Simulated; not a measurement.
# Ir2Ga4, PBE: a self-consistent calculation at fixed positions

Program: an electronic-structure code (development build), plane waves with its own PAW datasets. The cell is a known structure type with other elements put in, then strained and with its atoms displaced. It was generated, and needn't be a real material.

## Input

Lengths are in Å, energies in eV and positions fractional. Keys for the starting density, mixing and convergence are left out.

```yaml
crystal:
  lattice:
    - [-0.063692, 4.638877, -0.19088]
    - [0.035255, -2.495559, 4.547148]
    - [3.867034, 2.264064, -0.092228]
  atoms:
    - { symbol: Ir, position: [0.91667, 0.971933, 0.019014] }
    - { symbol: Ir, position: [0.242605, 0.515084, 0.537919] }
    - { symbol: Ga, position: [0.718912, 0.082531, 0.612611] }
    - { symbol: Ga, position: [0.365555, 0.999747, 0.343718] }
    - { symbol: Ga, position: [0.607912, 0.45839, 0.841766] }
    - { symbol: Ga, position: [0.912627, 0.47494, 0.194022] }
kpoints:
  mp_grid: { grid: [5, 4, 5], shift: [0.5, 0.5, 0.5] }
magnetization:
  spin_polarized: false
scf:
  occupations: { method: gaussian, width: 0.0127 }
  lower_state_search: "off"
hamiltonian:
  pseudopotentials: { kind: paw }
  xc: pbe
basis:
  ecutwfc: 420
```

## Result

- Free energy: -39000.1974 eV per cell, -6500.0329 eV per atom (its zero depends on the PAW datasets)
- Energy extrapolated to zero smearing: -39000.1972 eV per cell
- Valence electrons: 86
- k-points at the start of the run: 50
- Spin: not polarised

Electrons near each atom are the smooth valence density's integral over a sphere (radii in Å: Ir 1.40, Ga 1.40). The spheres may overlap, only waves up to 11 Å⁻¹ are summed, and the values aren't ionic charges.

| Atom | Electrons |
|---|---|
| Ir 1 | 16.32 |
| Ir 2 | 16.35 |
| Ga 3 | 13.15 |
| Ga 4 | 12.76 |
| Ga 5 | 12.82 |
| Ga 6 | 12.66 |

Long-wave Fourier components of the smooth valence density, as its integral over the cell times exp(-iG·r), in electrons:

| h k l | d, Å | Re | Im |
|---|---|---|---|
| 0 1 0 | 4.441 | -1.05 | -6.22 |
| 0 0 1 | 3.898 | -4.12 | -1.45 |
| 1 -1 0 | 3.769 | -7.18 | 4.11 |
| 1 -1 1 | 3.689 | 11.2 | -1.49 |
| 1 0 0 | 3.575 | 2.83 | 7.97 |
| 1 0 1 | 3.507 | 3.70 | 7.49 |
| 0 1 -1 | 2.929 | -3.14 | 7.31 |
| 0 1 1 | 2.929 | 3.86 | -2.37 |
| 1 -2 0 | 2.470 | 1.71 | -0.32 |
| 1 -2 1 | 2.447 | 6.57 | 4.17 |
| 2 -1 1 | 2.313 | -1.29 | 9.93 |
| 1 1 0 | 2.309 | 4.34 | 5.35 |
| 1 1 1 | 2.291 | -4.77 | 8.47 |
| 1 -1 -1 | 2.242 | 21.3 | -20.0 |

This state isn't known to be the ground state.
